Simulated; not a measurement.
# Er4As4Te4, a composed functional +U: a self-consistent calculation at fixed positions

Program: an electronic-structure code (development build), plane waves with its own PAW datasets. The cell is disordered. It was generated, and needn't be a real material.

## Input

Lengths are in Å, energies in eV and positions fractional. Keys for the starting density, mixing and convergence are left out.

```yaml
crystal:
  lattice:
    - [8.258762, 1.570129, -0.137753]
    - [-0.335187, 6.866874, -0.168965]
    - [-0.742257, 1.014081, 5.60601]
  atoms:
    - { symbol: Er, position: [0.163558, 0.467505, 0.630411] }
    - { symbol: Er, position: [0.428472, 0.090531, 0.075579] }
    - { symbol: Er, position: [0.563828, 0.716801, 0.562724] }
    - { symbol: Er, position: [0.041798, 0.244795, 0.149726] }
    - { symbol: As, position: [0.372996, 0.50104, 0.231074] }
    - { symbol: As, position: [0.254178, 0.866688, 0.741439] }
    - { symbol: As, position: [0.94867, 0.921787, 0.787046] }
    - { symbol: As, position: [0.69143, 0.320857, 0.933659] }
    - { symbol: Te, position: [0.817848, 0.338778, 0.523474] }
    - { symbol: Te, position: [0.530193, 0.181085, 0.576032] }
    - { symbol: Te, position: [0.799993, 0.94976, 0.268684] }
    - { symbol: Te, position: [0.637708, 0.667384, 0.083492] }
kpoints:
  mp_grid: { grid: [2, 3, 3], shift: [0.0, 0.0, 0.5] }
magnetization:
  spin_polarized: false
scf:
  occupations: { method: fermi_dirac }
hamiltonian:
  pseudopotentials: { kind: paw }
  xc: { exchange: rpw86, correlation: lyp }
  hubbard:
    projectors: all-electron-ortho-atomic
    sites: [{ species: Er, l: f, u_eff: 6.92 }]
basis:
  ecutwfc: 420
```

## Result

- Free energy: -96232.5311 eV per cell, -8019.3776 eV per atom (its zero depends on the PAW datasets)
- Energy extrapolated to zero smearing: -96232.4171 eV per cell
- Valence electrons: 212
- k-points at the start of the run: 10
- Spin: not polarised

Electrons near each atom are the smooth valence density's integral over a sphere (radii in Å: Er 1.40, As 1.40, Te 1.40). The spheres may overlap, only waves up to 11 Å⁻¹ are summed, and the values aren't ionic charges.

| Atom | Electrons |
|---|---|
| Er 1 | 20.05 |
| Er 2 | 20.19 |
| Er 3 | 20.20 |
| Er 4 | 20.09 |
| As 5 | 14.02 |
| As 6 | 13.99 |
| As 7 | 13.84 |
| As 8 | 14.23 |
| Te 9 | 14.29 |
| Te 10 | 14.31 |
| Te 11 | 14.24 |
| Te 12 | 14.33 |

Eigenvalues of the Hubbard occupation matrices (for one spin):

- Er 1 4f: 0.00 0.99 0.99 1.00 1.00 1.00 1.00
- Er 2 4f: 0.00 0.99 0.99 0.99 0.99 1.00 1.00
- Er 3 4f: 0.00 0.99 0.99 0.99 0.99 1.00 1.00
- Er 4 4f: 0.00 0.99 0.99 0.99 1.00 1.00 1.00

Long-wave Fourier components of the smooth valence density, as its integral over the cell times exp(-iG·r), in electrons:

| h k l | d, Å | Re | Im |
|---|---|---|---|
| 1 0 0 | 8.250 | -22.3 | 11.0 |
| 0 1 0 | 6.703 | 0.41 | -18.8 |
| 1 1 0 | 5.663 | 0.82 | -9.52 |
| 0 0 1 | 5.620 | -1.65 | 3.45 |
| 1 0 -1 | 4.968 | -9.74 | -8.37 |
| 1 -1 0 | 4.839 | 2.95 | 24.3 |
| 0 1 1 | 4.739 | 2.78 | -12.7 |
| 1 0 1 | 4.378 | 10.5 | 6.11 |
| 2 0 0 | 4.125 | 9.79 | -11.1 |
| 1 -1 -1 | 4.111 | -13.2 | 3.34 |
| 1 1 1 | 4.107 | -4.73 | 6.13 |
| 0 1 -1 | 3.975 | 35.9 | -13.3 |
| 1 1 -1 | 3.881 | 3.69 | -24.9 |
| 2 1 0 | 3.793 | 27.2 | 20.1 |

This state isn't known to be the ground state.
